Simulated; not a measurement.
# Ba2H2Si2Ga2Se2Na2Cu2, PBE: a self-consistent calculation at fixed positions

Program: an electronic-structure code (development build), plane waves with its own PAW datasets. The cell is a stack of two films. It was generated, and needn't be a real material.

## Input

Lengths are in Å, energies in eV and positions fractional. Keys for the starting density, mixing and convergence are left out.

```yaml
crystal:
  lattice:
    - [4.355296, -0.159537, -0.037667]
    - [-0.862877, -6.829274, -0.042438]
    - [-0.097764, 0.085556, 11.164273]
  atoms:
    - { symbol: Ba, position: [0.838215, 0.694027, 0.100247] }
    - { symbol: Ba, position: [0.500287, 0.009932, 0.3809] }
    - { symbol: H, position: [0.351369, 0.714217, 0.239121] }
    - { symbol: H, position: [0.048554, 0.049149, 0.510193] }
    - { symbol: Si, position: [0.103827, 0.209295, 0.152947] }
    - { symbol: Si, position: [0.797174, 0.530706, 0.441288] }
    - { symbol: Ga, position: [0.579472, 0.144907, 0.046377] }
    - { symbol: Ga, position: [0.227337, 0.470401, 0.317694] }
    - { symbol: Se, position: [0.533883, 0.234237, 0.696237] }
    - { symbol: Se, position: [0.050001, 0.786472, 0.885135] }
    - { symbol: Na, position: [0.537646, 0.659763, 0.685525] }
    - { symbol: Na, position: [0.024015, 0.33657, 0.872125] }
    - { symbol: Cu, position: [0.023512, 0.005298, 0.699034] }
    - { symbol: Cu, position: [0.561588, 0.01566, 0.875575] }
kpoints:
  mp_grid: { grid: [4, 3, 2], shift: [0.5, 0.5, 0.0] }
magnetization:
  spin_polarized: false
scf:
  occupations: { method: cold, width: 0.0369 }
  lower_state_search: "off"
hamiltonian:
  pseudopotentials: { kind: paw }
  xc: pbe
basis:
  ecutwfc: 420
```

## Result

- Free energy: -47931.9313 eV per cell, -3423.7094 eV per atom (its zero depends on the PAW datasets)
- Energy extrapolated to zero smearing: -47931.9311 eV per cell
- Valence electrons: 144
- k-points at the start of the run: 12
- Spin: not polarised

Electrons near each atom are the smooth valence density's integral over a sphere (radii in Å: Ba 1.40, H 0.66, Si 1.40, Ga 1.40, Se 1.40, Na 1.40, Cu 1.40). The spheres may overlap, only waves up to 11 Å⁻¹ are summed, and the values aren't ionic charges.

| Atom | Electrons |
|---|---|
| Ba 1 | 7.46 |
| Ba 2 | 7.34 |
| H 3 | 0.64 |
| H 4 | 0.59 |
| Si 5 | 3.17 |
| Si 6 | 2.94 |
| Ga 7 | 12.27 |
| Ga 8 | 11.99 |
| Se 9 | 14.95 |
| Se 10 | 15.13 |
| Na 11 | 8.21 |
| Na 12 | 8.29 |
| Cu 13 | 18.22 |
| Cu 14 | 18.67 |

Long-wave Fourier components of the smooth valence density, as its integral over the cell times exp(-iG·r), in electrons:

| h k l | d, Å | Re | Im |
|---|---|---|---|
| 0 0 1 | 11.162 | 21.7 | 38.0 |
| 0 1 0 | 6.856 | 30.9 | -9.54 |
| 0 1 -1 | 5.880 | 11.5 | -28.3 |
| 0 1 1 | 5.805 | 16.8 | 33.9 |
| 0 0 2 | 5.581 | -23.0 | 16.0 |
| 0 1 -2 | 4.359 | 9.36 | 2.31 |
| 1 0 0 | 4.340 | -6.79 | 2.35 |
| 0 1 2 | 4.298 | -7.73 | 5.58 |
| 1 0 -1 | 4.071 | 10.8 | 8.30 |
| 1 0 1 | 4.020 | -7.55 | 12.0 |
| 1 -1 0 | 3.825 | -11.0 | -8.12 |
| 0 0 3 | 3.721 | 20.8 | -5.67 |
| 1 -1 -1 | 3.628 | -37.1 | -13.4 |
| 1 -1 1 | 3.608 | -7.75 | -1.38 |

This state isn't known to be the ground state.
